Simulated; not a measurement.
# F6KVCs2, PBE: a self-consistent calculation at fixed positions

Program: an electronic-structure code (development build), plane waves with its own PAW datasets. The cell is strained, with displaced atoms. It was generated, and needn't be a real material.

## Input

Lengths are in Å, energies in eV and positions fractional. Keys for the starting density, mixing and convergence are left out.

```yaml
crystal:
  lattice:
    - [-0.032605, 4.839566, 4.473449]
    - [4.589923, 0.05604, 4.384804]
    - [4.494333, 4.655331, 0.151629]
  atoms:
    - { symbol: F, position: [0.795647, 0.221313, 0.185641] }
    - { symbol: F, position: [0.220693, 0.792142, 0.192718] }
    - { symbol: F, position: [0.213388, 0.757204, 0.790706] }
    - { symbol: F, position: [0.751069, 0.242993, 0.817182] }
    - { symbol: F, position: [0.228086, 0.202288, 0.772212] }
    - { symbol: F, position: [0.786419, 0.767393, 0.241784] }
    - { symbol: K, position: [0.495302, 0.492012, 0.484987] }
    - { symbol: V, position: [0.020531, 0.975103, 0.989353] }
    - { symbol: Cs, position: [0.285049, 0.20662, 0.274216] }
    - { symbol: Cs, position: [0.792471, 0.718917, 0.768838] }
kpoints:
  mp_grid: { grid: [4, 4, 4], shift: [0.5, 0.0, 0.5] }
magnetization:
  spin_polarized: false
scf:
  occupations: { method: fermi_dirac }
  lower_state_search: "off"
hamiltonian:
  pseudopotentials: { kind: paw }
  xc: pbe
basis:
  ecutwfc: 420
```

## Result

- Free energy: -20652.7550 eV per cell, -2065.2755 eV per atom (its zero depends on the PAW datasets)
- Energy extrapolated to zero smearing: -20652.5672 eV per cell
- Valence electrons: 82
- k-points at the start of the run: 32
- Spin: not polarised

Electrons near each atom are the smooth valence density's integral over a sphere (radii in Å: F 0.96, K 1.40, V 1.40, Cs 1.40). The spheres may overlap, only waves up to 11 Å⁻¹ are summed, and the values aren't ionic charges.

| Atom | Electrons |
|---|---|
| F 1 | 6.70 |
| F 2 | 6.72 |
| F 3 | 6.72 |
| F 4 | 6.68 |
| F 5 | 6.73 |
| F 6 | 6.72 |
| K 7 | 7.90 |
| V 8 | 12.91 |
| Cs 9 | 6.70 |
| Cs 10 | 6.70 |

Long-wave Fourier components of the smooth valence density, as its integral over the cell times exp(-iG·r), in electrons:

| h k l | d, Å | Re | Im |
|---|---|---|---|
| 1 0 0 | 5.350 | 10.9 | -1.66 |
| 1 1 1 | 5.308 | 13.7 | -0.06 |
| 0 1 0 | 5.215 | 10.1 | 1.47 |
| 0 0 1 | 5.073 | 13.9 | 0.18 |
| 1 0 1 | 4.713 | 21.1 | 3.08 |
| 0 1 1 | 4.557 | 19.5 | -0.61 |
| 1 1 0 | 4.348 | 19.8 | 0.52 |
| 1 -1 0 | 3.323 | 10.0 | -8.73 |
| 2 1 1 | 3.284 | 11.3 | -0.87 |
| 1 1 2 | 3.231 | 13.1 | -0.67 |
| 1 2 1 | 3.170 | 10.5 | -0.91 |
| 1 0 -1 | 3.122 | 10.5 | -0.40 |
| 0 1 -1 | 3.114 | 10.4 | 2.04 |
| 2 0 1 | 2.874 | 1.88 | -3.40 |

This state isn't known to be the ground state.
